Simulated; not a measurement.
# I4SiCu, a composed functional: a self-consistent calculation at fixed positions

Program: an electronic-structure code (development build), plane waves with its own PAW datasets. The cell is a known structure type with other elements put in, at an estimated volume. It was generated, and needn't be a real material.

## Input

Lengths are in Å, energies in eV and positions fractional. Keys for the starting density, mixing and convergence are left out.

```yaml
crystal:
  lattice:
    - [0.0, 6.08958, 0.0]
    - [6.08958, 0.0, 0.0]
    - [3.04479, 3.04479, -5.717497]
  atoms:
    - { symbol: I, position: [0.63705, 0.62495, 0.24778] }
    - { symbol: I, position: [0.37505, 0.88483, 0.75222] }
    - { symbol: I, position: [0.11517, 0.12727, 0.24778] }
    - { symbol: I, position: [0.87273, 0.36295, 0.75222] }
    - { symbol: Si, position: [0.75, 0.25, 0.5] }
    - { symbol: Cu, position: [0.5, 0.5, 0.0] }
kpoints:
  mp_grid: { grid: [2, 2, 2], shift: [0, 0, 0] }
magnetization:
  spin_polarized: false
scf:
  occupations: { method: fermi_dirac }
hamiltonian:
  pseudopotentials: { kind: paw }
  xc: { exchange: pbesol, correlation: pbesol, exx: { coeff: 0.12 } }
total_charge: -2
basis:
  ecutwfc: 420
```

## Result

The hybrid ran on the mesh above. Its free energy and density were then corrected to a 4×4×3 mesh, by adding the change that a PBEsol run showed between the two meshes.

- Free energy: -36982.3923 eV per cell, -6163.7320 eV per atom (its zero depends on the PAW datasets)
- Valence electrons: 93
- k-points at the start of the run: 4
- Spin: not polarised

Electrons near each atom are the smooth valence density's integral over a sphere (radii in Å: I 1.40, Si 1.40, Cu 1.40). The spheres may overlap, only waves up to 11 Å⁻¹ are summed, and the values aren't ionic charges.

| Atom | Electrons |
|---|---|
| I 1 | 15.26 |
| I 2 | 15.26 |
| I 3 | 15.26 |
| I 4 | 15.26 |
| Si 5 | 3.50 |
| Cu 6 | 18.58 |

Long-wave Fourier components of the smooth valence density, as its integral over the cell times exp(-iG·r), in electrons:

| h k l | d, Å | Re | Im |
|---|---|---|---|
| 0 0 1 | 5.718 | 15.6 | 0.00 |
| 0 1 0 | 5.375 | -16.1 | -4.14 |
| 0 1 1 | 5.375 | -16.1 | 4.14 |
| 1 0 0 | 5.375 | -16.1 | 4.14 |
| 1 0 1 | 5.375 | -16.1 | -4.14 |
| 1 1 1 | 4.306 | 14.3 | 0.00 |
| 1 -1 0 | 4.306 | 14.3 | 0.00 |
| 1 1 0 | 3.440 | 16.9 | -45.0 |
| 1 1 2 | 3.440 | 16.9 | 45.0 |
| 1 -1 1 | 3.440 | 16.9 | -44.9 |
| 1 -1 -1 | 3.440 | 16.9 | 45.0 |
| 0 1 2 | 3.231 | -15.9 | -0.10 |
| 0 1 -1 | 3.231 | -15.9 | 0.10 |
| 1 0 2 | 3.231 | -15.9 | 0.10 |

This state isn't known to be the ground state.
